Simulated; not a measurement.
# O2, r2SCAN: a self-consistent calculation at fixed positions

Program: an electronic-structure code (development build), plane waves with its own PAW datasets. The system is an isolated atom, molecule or cluster in a periodic box.

## Input

Lengths are in Å, energies in eV and positions fractional. Keys for the starting density, mixing and convergence are left out.

```yaml
crystal:
  lattice:
    - [9.731473, 0.0, 0.0]
    - [0.0, 11.733218, 0.0]
    - [0.0, 0.0, 10.232394]
  atoms:
    - { symbol: O, position: [0.026986, 0.104613, 0.291609] }
    - { symbol: O, position: [0.987765, 0.071504, 0.189088] }
kpoints:
  mp_grid: { grid: [1, 1, 1], shift: [0.0, 0.0, 0.0] }
magnetization:
  spin_polarized: false
scf:
  occupations: { method: fermi_dirac, width: 0.0192 }
  lower_state_search: "off"
hamiltonian:
  pseudopotentials: { kind: paw }
  xc: r2scan
basis:
  ecutwfc: 500
```

## Result

- Free energy: -1130.2988 eV per cell, -565.1494 eV per atom (its zero depends on the PAW datasets)
- Energy extrapolated to zero smearing: -1130.2722 eV per cell
- Valence electrons: 12
- k-points at the start of the run: 1
- Spin: not polarised

Electrons near each atom are the smooth valence density's integral over a sphere (radii in Å: O 0.95). The spheres may overlap, only waves up to 11 Å⁻¹ are summed, and the values aren't ionic charges.

| Atom | Electrons |
|---|---|
| O 1 | 5.99 |
| O 2 | 5.99 |

Long-wave Fourier components of the smooth valence density, as its integral over the cell times exp(-iG·r), in electrons:

| h k l | d, Å | Re | Im |
|---|---|---|---|
| 0 1 0 | 11.733 | 9.91 | -6.12 |
| 0 0 1 | 10.232 | 0.67 | -11.0 |
| 1 0 0 | 9.732 | 11.5 | -0.53 |
| 0 1 1 | 7.712 | -4.87 | -9.07 |
| 0 1 -1 | 7.712 | 6.37 | 9.04 |
| 1 1 0 | 7.490 | 9.09 | -6.21 |
| 1 -1 0 | 7.490 | 9.88 | 5.49 |
| 1 0 1 | 7.052 | 0.14 | -10.1 |
| 1 0 -1 | 7.052 | 1.17 | 10.9 |
| 1 1 1 | 6.044 | -4.77 | -7.98 |
| 1 1 -1 | 6.044 | 6.69 | 8.61 |
| 1 -1 1 | 6.044 | 5.54 | -8.69 |
| 1 -1 -1 | 6.044 | -4.51 | 9.42 |
| 0 2 0 | 5.867 | 4.77 | -9.53 |

This state isn't known to be the ground state.
